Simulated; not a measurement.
# Al2Ge3PtGd4, r2SCAN: a self-consistent calculation at fixed positions

Program: an electronic-structure code (development build), plane waves with its own PAW datasets. The cell is a crystal's, with a point defect. It was generated, and needn't be a real material.

## Input

Lengths are in Å, energies in eV and positions fractional. Keys for the starting density, mixing and convergence are left out.

```yaml
crystal:
  lattice:
    - [0.008062, 5.76536, -0.011061]
    - [5.050348, -2.875498, 0.018879]
    - [1.951899, 0.017422, -7.46232]
  atoms:
    - { symbol: Al, position: [0.175961, 0.976967, 0.248443] }
    - { symbol: Al, position: [0.805375, 0.996196, 0.757598] }
    - { symbol: Ge, position: [0.297767, 0.289009, 0.513697] }
    - { symbol: Ge, position: [0.973311, 0.731665, 0.982899] }
    - { symbol: Pt, position: [0.752438, 0.76243, 0.509613] }
    - { symbol: Ge, position: [0.031209, 0.298088, 0.028156] }
    - { symbol: Gd, position: [0.484651, 0.714998, 0.155721] }
    - { symbol: Gd, position: [0.786463, 0.281647, 0.31439] }
    - { symbol: Gd, position: [0.532805, 0.289243, 0.875253] }
    - { symbol: Gd, position: [0.196946, 0.725647, 0.617938] }
kpoints:
  mp_grid: { grid: [4, 4, 3], shift: [0.5, 0.5, 0.0] }
magnetization:
  spin_polarized: false
scf:
  occupations: { method: fermi_dirac, width: 0.0194 }
  lower_state_search: standard
hamiltonian:
  pseudopotentials: { kind: paw }
  xc: r2scan
basis:
  ecutwfc: 500
```

## Result

- Free energy: -63885.9067 eV per cell, -6388.5907 eV per atom (its zero depends on the PAW datasets)
- Energy extrapolated to zero smearing: -63885.9005 eV per cell
- Valence electrons: 138
- k-points at the start of the run: 24
- Spin: not polarised

Electrons near each atom are the smooth valence density's integral over a sphere (radii in Å: Al 1.40, Ge 1.40, Pt 1.40, Gd 1.40). The spheres may overlap, only waves up to 11 Å⁻¹ are summed, and the values aren't ionic charges.

| Atom | Electrons |
|---|---|
| Al 1 | 2.13 |
| Al 2 | 2.10 |
| Ge 3 | 12.98 |
| Ge 4 | 13.16 |
| Pt 5 | 17.11 |
| Ge 6 | 13.18 |
| Gd 7 | 15.91 |
| Gd 8 | 15.98 |
| Gd 9 | 15.91 |
| Gd 10 | 15.91 |

Long-wave Fourier components of the smooth valence density, as its integral over the cell times exp(-iG·r), in electrons:

| h k l | d, Å | Re | Im |
|---|---|---|---|
| 0 0 1 | 7.467 | -1.33 | -4.77 |
| 1 0 0 | 4.971 | 1.26 | 5.05 |
| 1 -1 0 | 4.964 | 1.27 | -2.07 |
| 0 1 0 | 4.893 | -14.9 | 4.06 |
| 0 1 1 | 4.663 | -8.48 | -7.72 |
| 1 0 1 | 4.412 | 19.0 | 2.97 |
| 1 -1 -1 | 4.392 | -33.1 | -5.53 |
| 1 -1 1 | 3.916 | 12.9 | 3.71 |
| 1 0 -1 | 3.909 | -9.60 | 1.57 |
| 0 0 2 | 3.734 | 30.2 | -7.30 |
| 0 1 -1 | 3.691 | -0.42 | -9.20 |
| 0 1 2 | 3.409 | 30.6 | 8.09 |
| 1 0 2 | 3.192 | -4.31 | -9.38 |
| 1 -1 -2 | 3.179 | 2.04 | -4.27 |

This state isn't known to be the ground state.
